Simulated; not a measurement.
# Zr2, r2SCAN: a self-consistent calculation at fixed positions

Program: an electronic-structure code (development build), plane waves with its own PAW datasets. The cell is a known structure type with other elements put in, at an estimated volume. It was generated, and needn't be a real material.

## Input

Lengths are in Å, energies in eV and positions fractional. Keys for the starting density, mixing and convergence are left out.

```yaml
crystal:
  lattice:
    - [3.058814, 0.0, 0.0]
    - [-1.529407, 2.649012, 0.0]
    - [0.0, 0.0, 4.864658]
  atoms:
    - { symbol: Zr, position: [0.33333, 0.66667, 0.25] }
    - { symbol: Zr, position: [0.66666, 0.33333, 0.75] }
kpoints:
  mp_grid: { grid: [7, 7, 4], shift: [0.0, 0.0, 0.0] }
magnetization:
  spin_polarized: false
scf:
  occupations: { method: tetrahedron }
  lower_state_search: "off"
hamiltonian:
  pseudopotentials: { kind: paw }
  xc: r2scan
basis:
  ecutwfc: 500
```

## Result

- Free energy: -8389.5792 eV per cell, -4194.7896 eV per atom (its zero depends on the PAW datasets)
- Valence electrons: 24
- k-points at the start of the run: 24
- Spin: not polarised

Electrons near each atom are the smooth valence density's integral over a sphere (radii in Å: Zr 1.40). The spheres may overlap, only waves up to 11 Å⁻¹ are summed, and the values aren't ionic charges.

| Atom | Electrons |
|---|---|
| Zr 1 | 10.33 |
| Zr 2 | 10.33 |

Long-wave Fourier components of the smooth valence density, as its integral over the cell times exp(-iG·r), in electrons:

| h k l | d, Å | Re | Im |
|---|---|---|---|
| 0 1 0 | 2.649 | -5.07 | 0.00 |
| 1 0 0 | 2.649 | -5.07 | 0.00 |
| 1 -1 0 | 2.649 | -5.07 | 0.00 |
| 0 0 2 | 2.432 | -8.89 | 0.00 |
| 1 0 1 | 2.326 | -7.13 | 0.00 |
| 1 0 -1 | 2.326 | 7.13 | 0.00 |
| 1 -1 1 | 2.326 | 7.13 | 0.00 |
| 1 -1 -1 | 2.326 | -7.13 | 0.00 |
| 0 1 1 | 2.326 | 7.13 | 0.00 |
| 0 1 -1 | 2.326 | -7.13 | 0.00 |
| 0 1 2 | 1.792 | 2.57 | 0.00 |
| 0 1 -2 | 1.792 | 2.57 | 0.00 |
| 1 0 2 | 1.792 | 2.57 | 0.00 |
| 1 0 -2 | 1.792 | 2.57 | 0.00 |

This state isn't known to be the ground state.
